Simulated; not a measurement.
# W2Se4, r2SCAN: a self-consistent calculation at fixed positions

Program: an electronic-structure code (development build), plane waves with its own PAW datasets. The cell is strained, with displaced atoms. It was generated, and needn't be a real material.

## Input

Lengths are in Å, energies in eV and positions fractional. Keys for the starting density, mixing and convergence are left out.

```yaml
crystal:
  lattice:
    - [1.53339, 2.776478, 0.029388]
    - [-1.604202, 2.817362, 0.024472]
    - [0.01938, 0.122591, 12.835806]
  atoms:
    - { symbol: W, position: [0.277383, 0.367898, 0.247972] }
    - { symbol: W, position: [0.647734, 0.692813, 0.746943] }
    - { symbol: Se, position: [0.315555, 0.377093, 0.628283] }
    - { symbol: Se, position: [0.683068, 0.670654, 0.124111] }
    - { symbol: Se, position: [0.315646, 0.339154, 0.884646] }
    - { symbol: Se, position: [0.653863, 0.650657, 0.373694] }
kpoints:
  mp_grid: { grid: [7, 6, 2], shift: [0.0, 0.5, 0.5] }
magnetization:
  spin_polarized: false
scf:
  occupations: { method: cold, width: 0.0673 }
  lower_state_search: "off"
hamiltonian:
  pseudopotentials: { kind: paw }
  xc: r2scan
basis:
  ecutwfc: 500
```

## Result

- Free energy: -42709.2632 eV per cell, -7118.2105 eV per atom (its zero depends on the PAW datasets)
- Energy extrapolated to zero smearing: -42709.2632 eV per cell
- Valence electrons: 92
- k-points at the start of the run: 42
- Spin: not polarised

Electrons near each atom are the smooth valence density's integral over a sphere (radii in Å: W 1.40, Se 1.40). The spheres may overlap, only waves up to 11 Å⁻¹ are summed, and the values aren't ionic charges.

| Atom | Electrons |
|---|---|
| W 1 | 12.97 |
| W 2 | 12.82 |
| Se 3 | 15.60 |
| Se 4 | 15.53 |
| Se 5 | 15.25 |
| Se 6 | 15.48 |

Long-wave Fourier components of the smooth valence density, as its integral over the cell times exp(-iG·r), in electrons:

| h k l | d, Å | Re | Im |
|---|---|---|---|
| 0 0 1 | 12.834 | 0.94 | -0.49 |
| 0 0 2 | 6.417 | -22.8 | -0.86 |
| 0 0 3 | 4.278 | 2.92 | 1.02 |
| 0 0 4 | 3.208 | -29.2 | 4.04 |
| 1 1 0 | 2.796 | -27.2 | -0.09 |
| 0 1 0 | 2.766 | -30.8 | 2.83 |
| 1 1 1 | 2.743 | -18.2 | 1.73 |
| 1 1 -1 | 2.721 | 10.6 | -0.06 |
| 0 1 1 | 2.708 | 13.8 | -0.20 |
| 1 0 0 | 2.706 | -23.1 | -2.17 |
| 0 1 -1 | 2.701 | -10.4 | -2.07 |
| 1 0 1 | 2.655 | 14.7 | -1.28 |
| 1 0 -1 | 2.641 | -12.8 | 1.37 |
| 1 1 2 | 2.581 | 8.92 | 1.84 |

This state isn't known to be the ground state.
